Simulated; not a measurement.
# Tl3Ga, PBE: a self-consistent calculation at fixed positions

Program: an electronic-structure code (development build), plane waves with its own PAW datasets. The cell is a known structure type with other elements put in, at an estimated volume. It was generated, and needn't be a real material.

## Input

Lengths are in Å, energies in eV and positions fractional. Keys for the starting density, mixing and convergence are left out.

```yaml
crystal:
  lattice:
    - [5.355015, 0.0, 0.0]
    - [0.0, 5.355015, 0.0]
    - [0.0, 0.0, 5.355015]
  atoms:
    - { symbol: Tl, position: [0.0, 0.5, 0.5] }
    - { symbol: Tl, position: [0.5, 0.0, 0.5] }
    - { symbol: Tl, position: [0.5, 0.5, 0.0] }
    - { symbol: Ga, position: [0.0, 0.0, 0.0] }
kpoints:
  mp_grid: { grid: [4, 4, 4], shift: [0.5, 0.5, 0.5] }
magnetization:
  spin_polarized: false
scf:
  occupations: { method: gaussian, width: 0.0205 }
  lower_state_search: "off"
hamiltonian:
  pseudopotentials: { kind: paw }
  xc: pbe
basis:
  ecutwfc: 420
```

## Result

- Free energy: -38114.3380 eV per cell, -9528.5845 eV per atom (its zero depends on the PAW datasets)
- Energy extrapolated to zero smearing: -38114.3380 eV per cell
- Valence electrons: 52
- k-points at the start of the run: 4
- Spin: not polarised

Electrons near each atom are the smooth valence density's integral over a sphere (radii in Å: Tl 1.40, Ga 1.40). The spheres may overlap, only waves up to 11 Å⁻¹ are summed, and the values aren't ionic charges.

| Atom | Electrons |
|---|---|
| Tl 1 | 11.16 |
| Tl 2 | 11.16 |
| Tl 3 | 11.16 |
| Ga 4 | 11.48 |

Long-wave Fourier components of the smooth valence density, as its integral over the cell times exp(-iG·r), in electrons:

| h k l | d, Å | Re | Im |
|---|---|---|---|
| 0 0 1 | 5.355 | 0.93 | 0.00 |
| 0 1 0 | 5.355 | 0.93 | 0.00 |
| 1 0 0 | 5.355 | 0.93 | 0.00 |
| 0 1 1 | 3.787 | 1.56 | 0.00 |
| 0 1 -1 | 3.787 | 1.56 | 0.00 |
| 1 0 1 | 3.787 | 1.56 | 0.00 |
| 1 0 -1 | 3.787 | 1.56 | 0.00 |
| 1 1 0 | 3.787 | 1.56 | 0.00 |
| 1 -1 0 | 3.787 | 1.56 | 0.00 |
| 1 1 1 | 3.092 | 30.4 | 0.00 |
| 1 1 -1 | 3.092 | 30.4 | 0.00 |
| 1 -1 1 | 3.092 | 30.4 | 0.00 |
| 1 -1 -1 | 3.092 | 30.4 | 0.00 |
| 0 0 2 | 2.678 | 26.5 | 0.00 |

This state isn't known to be the ground state.
